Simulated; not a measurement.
# SbMnPt, PBE: a self-consistent calculation at fixed positions

Program: an electronic-structure code (development build), plane waves with its own PAW datasets. The cell is a crystal's, with a point defect. It was generated, and needn't be a real material.

## Input

Lengths are in Å, energies in eV and positions fractional. Keys for the starting density, mixing and convergence are left out.

```yaml
crystal:
  lattice:
    - [0.070151, 3.10949, 3.20319]
    - [3.053068, -0.004769, 3.27811]
    - [2.931625, 3.062967, 0.116674]
  atoms:
    - { symbol: Sb, position: [0.213303, 0.242654, 0.313692] }
    - { symbol: Mn, position: [0.000653, 0.003019, 0.008253] }
    - { symbol: Pt, position: [0.529349, 0.507533, 0.462044] }
kpoints:
  mp_grid: { grid: [5, 5, 5], shift: [0.5, 0.5, 0.5] }
magnetization:
  spin_polarized: false
scf:
  occupations: { method: fermi_dirac }
  lower_state_search: "off"
hamiltonian:
  pseudopotentials: { kind: paw }
  xc: pbe
basis:
  ecutwfc: 420
```

## Result

- Free energy: -22904.8795 eV per cell, -7634.9598 eV per atom (its zero depends on the PAW datasets)
- Energy extrapolated to zero smearing: -22904.7946 eV per cell
- Valence electrons: 48
- k-points at the start of the run: 63
- Spin: not polarised

Electrons near each atom are the smooth valence density's integral over a sphere (radii in Å: Sb 1.40, Mn 1.40, Pt 1.40). The spheres may overlap, only waves up to 11 Å⁻¹ are summed, and the values aren't ionic charges.

| Atom | Electrons |
|---|---|
| Sb 1 | 13.49 |
| Mn 2 | 14.42 |
| Pt 3 | 17.06 |

Long-wave Fourier components of the smooth valence density, as its integral over the cell times exp(-iG·r), in electrons:

| h k l | d, Å | Re | Im |
|---|---|---|---|
| 0 1 0 | 3.626 | -0.61 | -9.77 |
| 1 1 1 | 3.614 | 0.13 | 9.11 |
| 1 0 0 | 3.507 | 1.49 | -7.41 |
| 0 0 1 | 3.437 | -4.41 | -12.4 |
| 1 1 0 | 3.177 | 12.9 | -5.47 |
| 1 0 1 | 3.088 | 12.7 | 1.57 |
| 0 1 1 | 2.953 | 12.5 | 4.39 |
| 1 2 1 | 2.234 | 22.6 | -1.62 |
| 2 1 1 | 2.230 | 22.4 | -1.32 |
| 0 1 -1 | 2.199 | 21.2 | 0.98 |
| 1 -1 0 | 2.153 | 21.5 | 0.29 |
| 1 1 2 | 2.116 | 20.1 | -2.43 |
| 1 0 -1 | 2.098 | 19.1 | 1.18 |
| 2 2 1 | 1.937 | 2.32 | -4.89 |

This state isn't known to be the ground state.
